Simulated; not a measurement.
# W19H12Re2Ti2, LDA: a self-consistent calculation at fixed positions

Program: an electronic-structure code (development build), plane waves with its own PAW datasets. The cell is a stack of two films. It was generated, and needn't be a real material.

## Input

Lengths are in Å, energies in eV and positions fractional. Keys for the starting density, mixing and convergence are left out.

```yaml
crystal:
  lattice:
    - [3.734881, 0.096457, -0.040423]
    - [-1.72145, -3.336104, 0.072852]
    - [-0.419415, -0.639641, 38.866209]
  atoms:
    - { symbol: W, position: [0.998352, 0.603985, 0.017773] }
    - { symbol: W, position: [0.501736, 0.163222, 0.053544] }
    - { symbol: W, position: [0.032571, 0.666217, 0.08646] }
    - { symbol: W, position: [0.492867, 0.156943, 0.12308] }
    - { symbol: W, position: [0.992484, 0.65474, 0.157004] }
    - { symbol: W, position: [0.531432, 0.147257, 0.188007] }
    - { symbol: W, position: [0.958492, 0.668223, 0.223978] }
    - { symbol: W, position: [0.472524, 0.119536, 0.261391] }
    - { symbol: W, position: [0.962863, 0.609871, 0.289028] }
    - { symbol: W, position: [0.449516, 0.144789, 0.323665] }
    - { symbol: W, position: [0.023037, 0.632186, 0.361151] }
    - { symbol: W, position: [0.458767, 0.124116, 0.391732] }
    - { symbol: W, position: [0.968584, 0.629311, 0.432949] }
    - { symbol: W, position: [0.513413, 0.169345, 0.464201] }
    - { symbol: W, position: [0.031002, 0.68118, 0.503113] }
    - { symbol: W, position: [0.52134, 0.16287, 0.534564] }
    - { symbol: W, position: [0.042633, 0.673678, 0.568251] }
    - { symbol: W, position: [0.491147, 0.165071, 0.601094] }
    - { symbol: W, position: [0.027458, 0.667009, 0.636606] }
    - { symbol: H, position: [0.779236, 0.040649, 0.760453] }
    - { symbol: H, position: [0.053731, 0.705128, 0.917681] }
    - { symbol: H, position: [0.983289, 0.695375, 0.757297] }
    - { symbol: H, position: [0.3247, 0.342013, 0.91966] }
    - { symbol: H, position: [0.443782, 0.476496, 0.762906] }
    - { symbol: H, position: [0.7054, 0.08258, 0.920728] }
    - { symbol: H, position: [0.639446, 0.410268, 0.690434] }
    - { symbol: H, position: [0.023609, 0.131716, 0.852007] }
    - { symbol: H, position: [0.428118, 0.809305, 0.688878] }
    - { symbol: H, position: [0.753705, 0.441923, 0.851799] }
    - { symbol: H, position: [0.040271, 0.031785, 0.687983] }
    - { symbol: H, position: [0.357725, 0.692133, 0.848345] }
    - { symbol: Re, position: [0.697524, 0.71123, 0.722207] }
    - { symbol: Re, position: [0.048065, 0.440203, 0.884239] }
    - { symbol: Ti, position: [0.349997, 0.052021, 0.805675] }
    - { symbol: Ti, position: [0.649784, 0.727946, 0.970242] }
kpoints:
  mp_grid: { grid: [6, 6, 1], shift: [0.0, 0.0, 0.0] }
magnetization:
  spin_polarized: false
scf:
  occupations: { method: cold, width: 0.0206 }
  lower_state_search: "off"
hamiltonian:
  pseudopotentials: { kind: paw }
  xc: lda
basis:
  ecutwfc: 420
```

## Result

- Free energy: -218704.7510 eV per cell, -6248.7072 eV per atom (its zero depends on the PAW datasets)
- Energy extrapolated to zero smearing: -218704.7509 eV per cell
- Valence electrons: 332
- k-points at the start of the run: 20
- Spin: not polarised

Electrons near each atom are the smooth valence density's integral over a sphere (radii in Å: W 1.40, H 0.66, Re 1.40, Ti 1.40). The spheres may overlap, only waves up to 11 Å⁻¹ are summed, and the values aren't ionic charges.

| Atom | Electrons |
|---|---|
| W 1 | 12.93 |
| W 2 | 13.46 |
| W 3 | 13.48 |
| W 4 | 13.51 |
| W 5 | 13.74 |
| W 6 | 13.65 |
| W 7 | 13.38 |
| W 8 | 13.86 |
| W 9 | 13.94 |
| W 10 | 13.52 |
| W 11 | 13.56 |
| W 12 | 13.44 |
| W 13 | 13.46 |
| W 14 | 13.56 |
| W 15 | 13.54 |
| W 16 | 13.76 |
| W 17 | 13.73 |
| W 18 | 13.51 |
| W 19 | 12.64 |
| H 20 | 0.56 |
| H 21 | 0.67 |
| H 22 | 0.63 |
| H 23 | 0.59 |
| H 24 | 0.62 |
| H 25 | 0.57 |
| H 26 | 0.68 |
| H 27 | 0.64 |
| H 28 | 0.62 |
| H 29 | 0.68 |
| H 30 | 0.59 |
| H 31 | 0.65 |
| Re 32 | 13.65 |
| Re 33 | 13.71 |
| Ti 34 | 10.39 |
| Ti 35 | 10.72 |

Long-wave Fourier components of the smooth valence density, as its integral over the cell times exp(-iG·r), in electrons:

| h k l | d, Å | Re | Im |
|---|---|---|---|
| 0 0 1 | 38.844 | -25.2 | -53.9 |
| 0 0 2 | 19.422 | 13.4 | -19.9 |
| 0 0 3 | 12.948 | -7.67 | 2.51 |
| 0 0 4 | 9.711 | -2.80 | -18.0 |
| 0 0 5 | 7.769 | 0.87 | -1.68 |
| 0 0 6 | 6.474 | -6.60 | -8.12 |
| 0 0 7 | 5.549 | 12.0 | -14.3 |
| 0 0 8 | 4.856 | 8.64 | 1.75 |
| 0 0 9 | 4.316 | -9.79 | 0.05 |
| 0 0 10 | 3.884 | 7.56 | 0.85 |
| 0 0 11 | 3.531 | 17.5 | 20.5 |
| 0 1 0 | 3.289 | -9.53 | 16.3 |
| 0 1 1 | 3.287 | -17.0 | -1.01 |
| 1 0 0 | 3.275 | 4.38 | 0.97 |

This state isn't known to be the ground state.
